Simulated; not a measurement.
# Lu2Pt4Si4, PBE: a self-consistent calculation at fixed positions

Program: an electronic-structure code (development build), plane waves with its own PAW datasets. The cell is a known structure type with other elements put in, then strained and with its atoms displaced. It was generated, and needn't be a real material.

## Input

Lengths are in Å, energies in eV and positions fractional. Keys for the starting density, mixing and convergence are left out.

```yaml
crystal:
  lattice:
    - [4.209759, -0.030706, -0.014872]
    - [-0.030706, 4.184533, 0.007567]
    - [-0.034338, 0.017472, 9.816691]
  atoms:
    - { symbol: Lu, position: [0.992821, 0.494009, 0.266404] }
    - { symbol: Lu, position: [0.437968, 0.015806, 0.739937] }
    - { symbol: Pt, position: [0.981086, 0.969895, 0.009486] }
    - { symbol: Pt, position: [0.437015, 0.441622, 0.982519] }
    - { symbol: Pt, position: [0.020134, 0.482398, 0.607153] }
    - { symbol: Pt, position: [0.499078, 0.993956, 0.395512] }
    - { symbol: Si, position: [0.971612, 0.562047, 0.866628] }
    - { symbol: Si, position: [0.487464, 0.048299, 0.138917] }
    - { symbol: Si, position: [0.993001, 0.987941, 0.491452] }
    - { symbol: Si, position: [0.544744, 0.502681, 0.521938] }
kpoints:
  mp_grid: { grid: [4, 4, 2], shift: [0.5, 0.0, 0.0] }
magnetization:
  spin_polarized: false
scf:
  occupations: { method: fermi_dirac }
  lower_state_search: "off"
hamiltonian:
  pseudopotentials: { kind: paw }
  xc: pbe
basis:
  ecutwfc: 420
```

## Result

- Free energy: -82108.1114 eV per cell, -8210.8111 eV per atom (its zero depends on the PAW datasets)
- Energy extrapolated to zero smearing: -82108.0346 eV per cell
- Valence electrons: 138
- k-points at the start of the run: 16
- Spin: not polarised

Electrons near each atom are the smooth valence density's integral over a sphere (radii in Å: Lu 1.40, Pt 1.40, Si 1.40). The spheres may overlap, only waves up to 11 Å⁻¹ are summed, and the values aren't ionic charges.

| Atom | Electrons |
|---|---|
| Lu 1 | 22.77 |
| Lu 2 | 22.84 |
| Pt 3 | 17.22 |
| Pt 4 | 17.24 |
| Pt 5 | 17.57 |
| Pt 6 | 17.45 |
| Si 7 | 3.91 |
| Si 8 | 3.76 |
| Si 9 | 4.16 |
| Si 10 | 4.21 |

Long-wave Fourier components of the smooth valence density, as its integral over the cell times exp(-iG·r), in electrons:

| h k l | d, Å | Re | Im |
|---|---|---|---|
| 0 0 1 | 9.816 | 0.79 | 1.38 |
| 0 0 2 | 4.908 | -1.52 | 2.64 |
| 1 0 0 | 4.209 | 2.39 | -11.4 |
| 0 1 0 | 4.184 | 0.73 | -5.74 |
| 1 0 -1 | 3.878 | -9.24 | 18.6 |
| 1 0 1 | 3.859 | 9.77 | -23.0 |
| 0 1 1 | 3.854 | 3.41 | 16.0 |
| 0 1 -1 | 3.844 | -0.89 | -18.7 |
| 0 0 3 | 3.272 | 36.2 | 1.40 |
| 1 0 -2 | 3.206 | 1.19 | 20.3 |
| 0 1 2 | 3.190 | -0.54 | 11.3 |
| 1 0 2 | 3.184 | -1.75 | -14.2 |
| 0 1 -2 | 3.179 | 2.34 | -10.3 |
| 1 -1 0 | 2.989 | -31.6 | -7.11 |

This state isn't known to be the ground state.
